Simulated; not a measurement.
# HgSiO4, HSE06: a self-consistent calculation at fixed positions

Program: an electronic-structure code (development build), plane waves with its own PAW datasets. The cell is a known structure type with other elements put in, at an estimated volume. It was generated, and needn't be a real material.

## Input

Lengths are in Å, energies in eV and positions fractional. Keys for the starting density, mixing and convergence are left out.

```yaml
crystal:
  lattice:
    - [0.0, 4.836983, 0.0]
    - [4.836983, 0.0, 0.0]
    - [2.418491, 2.418491, -3.707014]
  atoms:
    - { symbol: Hg, position: [0.0, 0.0, 0.0] }
    - { symbol: Si, position: [0.75, 0.25, 0.5] }
    - { symbol: O, position: [0.391, 0.269, 0.738] }
    - { symbol: O, position: [0.731, 0.129, 0.262] }
    - { symbol: O, position: [0.871, 0.993, 0.738] }
    - { symbol: O, position: [0.007, 0.609, 0.262] }
kpoints:
  mp_grid: { grid: [3, 3, 3], shift: [0, 0, 0] }
magnetization:
  spin_polarized: false
scf:
  occupations: { method: fermi_dirac }
hamiltonian:
  pseudopotentials: { kind: paw }
  xc: hse06
basis:
  ecutwfc: 420
```

## Result

The hybrid ran on the mesh above. Its free energy and density were then corrected to a 5×5×5 mesh, by adding the change that a PBE run showed between the two meshes.

- Free energy: -16708.6270 eV per cell, -2784.7712 eV per atom (its zero depends on the PAW datasets)
- Valence electrons: 48
- k-points at the start of the run: 6
- Spin: not polarised

Electrons near each atom are the smooth valence density's integral over a sphere (radii in Å: Hg 1.40, Si 1.40, O 0.95). The spheres may overlap, only waves up to 11 Å⁻¹ are summed, and the values aren't ionic charges.

| Atom | Electrons |
|---|---|
| Hg 1 | 21.19 |
| Si 2 | 7.72 |
| O 3 | 6.07 |
| O 4 | 6.07 |
| O 5 | 6.07 |
| O 6 | 6.07 |

Long-wave Fourier components of the smooth valence density, as its integral over the cell times exp(-iG·r), in electrons:

| h k l | d, Å | Re | Im |
|---|---|---|---|
| 0 1 0 | 4.051 | 18.9 | -7.11 |
| 1 0 0 | 4.051 | 18.9 | 7.11 |
| 0 1 1 | 4.051 | 18.9 | 7.11 |
| 1 0 1 | 4.051 | 18.9 | -7.11 |
| 0 0 1 | 3.707 | 11.1 | 0.00 |
| 1 1 1 | 3.420 | 11.5 | 0.00 |
| 1 -1 0 | 3.420 | 11.5 | 0.00 |
| 1 1 0 | 2.514 | 11.0 | 12.1 |
| 1 1 2 | 2.514 | 11.0 | -12.1 |
| 1 -1 1 | 2.514 | 11.0 | 12.1 |
| 1 -1 -1 | 2.514 | 11.0 | -12.1 |
| 0 2 1 | 2.418 | 1.74 | 0.00 |
| 2 0 1 | 2.418 | 1.74 | 0.00 |
| 0 1 2 | 2.201 | 5.66 | 2.85 |

This state isn't known to be the ground state.
